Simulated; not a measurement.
# Ba2Fe4S6, r2SCAN: a self-consistent calculation at fixed positions

Program: an electronic-structure code (development build), plane waves with its own PAW datasets. The cell is a slab in vacuum. It was generated, and needn't be a real material.

## Input

Lengths are in Å, energies in eV and positions fractional. Keys for the starting density, mixing and convergence are left out.

```yaml
crystal:
  lattice:
    - [7.036033, 0.0, 0.0]
    - [-1.825134, -6.810408, 0.0]
    - [0.0, 0.0, 15.058211]
  atoms:
    - { symbol: Ba, position: [0.316829, 0.690848, 0.047366] }
    - { symbol: Ba, position: [0.697835, 0.328119, 0.225399] }
    - { symbol: Fe, position: [0.864093, 0.85772, 0.137845] }
    - { symbol: Fe, position: [0.168916, 0.176687, 0.314666] }
    - { symbol: Fe, position: [0.147017, 0.158107, 0.137816] }
    - { symbol: Fe, position: [0.854932, 0.868202, 0.311532] }
    - { symbol: S, position: [0.839516, 0.585025, 0.044566] }
    - { symbol: S, position: [0.194203, 0.437253, 0.222791] }
    - { symbol: S, position: [0.585724, 0.841767, 0.226714] }
    - { symbol: S, position: [0.406148, 0.170754, 0.049798] }
    - { symbol: S, position: [0.878543, 0.099054, 0.041177] }
    - { symbol: S, position: [0.108355, 0.89761, 0.228145] }
kpoints:
  mp_grid: { grid: [3, 3, 1], shift: [0.0, 0.0, 0.0] }
magnetization:
  spin_polarized: false
scf:
  occupations: { method: gaussian, width: 0.1841 }
  lower_state_search: "off"
hamiltonian:
  pseudopotentials: { kind: paw }
  xc: r2scan
basis:
  ecutwfc: 500
```

## Result

- Free energy: -35308.2901 eV per cell, -2942.3575 eV per atom (its zero depends on the PAW datasets)
- Energy extrapolated to zero smearing: -35308.1692 eV per cell
- Valence electrons: 120
- k-points at the start of the run: 5
- Spin: not polarised

Electrons near each atom are the smooth valence density's integral over a sphere (radii in Å: Ba 1.40, Fe 1.40, S 1.32). The spheres may overlap, only waves up to 11 Å⁻¹ are summed, and the values aren't ionic charges.

| Atom | Electrons |
|---|---|
| Ba 1 | 7.27 |
| Ba 2 | 7.28 |
| Fe 3 | 16.01 |
| Fe 4 | 15.45 |
| Fe 5 | 15.93 |
| Fe 6 | 15.64 |
| S 7 | 5.18 |
| S 8 | 5.33 |
| S 9 | 5.31 |
| S 10 | 5.22 |
| S 11 | 5.22 |
| S 12 | 5.66 |

Long-wave Fourier components of the smooth valence density, as its integral over the cell times exp(-iG·r), in electrons:

| h k l | d, Å | Re | Im |
|---|---|---|---|
| 0 0 1 | 15.058 | 38.3 | -87.3 |
| 0 0 2 | 7.529 | -28.7 | -28.7 |
| 0 1 0 | 6.810 | 32.0 | -2.48 |
| 1 0 0 | 6.796 | 33.0 | -1.82 |
| 0 1 1 | 6.205 | 0.79 | -24.6 |
| 0 1 -1 | 6.205 | 7.10 | 28.6 |
| 1 0 1 | 6.194 | 4.14 | -28.2 |
| 1 0 -1 | 6.194 | 5.61 | 26.4 |
| 1 -1 0 | 5.588 | 50.0 | 2.10 |
| 1 -1 1 | 5.239 | 5.77 | -43.7 |
| 1 -1 -1 | 5.239 | 1.66 | 42.2 |
| 0 1 2 | 5.051 | -11.5 | -0.61 |
| 0 1 -2 | 5.051 | -14.6 | 7.42 |
| 1 0 2 | 5.045 | -13.5 | -6.74 |

This state isn't known to be the ground state.
